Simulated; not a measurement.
# KTbS2, PBE: a self-consistent calculation at fixed positions

Program: an electronic-structure code (development build), plane waves with its own PAW datasets. The cell is strained, with displaced atoms. It was generated, and needn't be a real material.

## Input

Lengths are in Å, energies in eV and positions fractional. Keys for the starting density, mixing and convergence are left out.

```yaml
crystal:
  lattice:
    - [3.901574, -0.133644, 0.001431]
    - [-2.066527, 3.549891, 0.039221]
    - [-1.986791, 1.310862, 7.197222]
  atoms:
    - { symbol: K, position: [0.017985, 0.016238, 0.001579] }
    - { symbol: Tb, position: [0.526162, 0.509668, 0.509575] }
    - { symbol: S, position: [0.207729, 0.72328, 0.713637] }
    - { symbol: S, position: [0.732638, 0.243963, 0.296958] }
kpoints:
  mp_grid: { grid: [6, 5, 3], shift: [0.5, 0.5, 0.5] }
magnetization:
  spin_polarized: false
scf:
  occupations: { method: fermi_dirac }
  lower_state_search: "off"
hamiltonian:
  pseudopotentials: { kind: paw }
  xc: pbe
basis:
  ecutwfc: 420
```

## Result

- Free energy: -13287.3120 eV per cell, -3321.8280 eV per atom (its zero depends on the PAW datasets)
- Energy extrapolated to zero smearing: -13286.9150 eV per cell
- Valence electrons: 40
- k-points at the start of the run: 45
- Spin: not polarised

Electrons near each atom are the smooth valence density's integral over a sphere (radii in Å: K 1.40, Tb 1.40, S 1.32). The spheres may overlap, only waves up to 11 Å⁻¹ are summed, and the values aren't ionic charges.

| Atom | Electrons |
|---|---|
| K 1 | 7.90 |
| Tb 2 | 16.91 |
| S 3 | 5.43 |
| S 4 | 5.38 |

Long-wave Fourier components of the smooth valence density, as its integral over the cell times exp(-iG·r), in electrons:

| h k l | d, Å | Re | Im |
|---|---|---|---|
| 0 0 1 | 7.183 | -11.9 | 1.03 |
| 0 0 2 | 3.592 | 12.8 | -1.29 |
| 1 -1 -1 | 3.460 | -5.43 | 0.76 |
| 0 1 0 | 3.420 | -7.51 | 0.17 |
| 0 1 1 | 3.331 | 11.9 | -2.56 |
| 1 -1 0 | 3.319 | 11.6 | -1.90 |
| 1 0 0 | 3.272 | -6.24 | 1.51 |
| 1 0 -1 | 3.148 | 11.7 | -3.08 |
| 1 -1 -2 | 2.949 | 21.0 | 0.92 |
| 0 1 -1 | 2.891 | 21.1 | 0.23 |
| 1 0 1 | 2.833 | 20.1 | -2.33 |
| 0 1 2 | 2.737 | -3.51 | 1.48 |
| 1 -1 1 | 2.704 | -4.75 | 1.72 |
| 1 0 -2 | 2.607 | -4.30 | 0.52 |

This state isn't known to be the ground state.
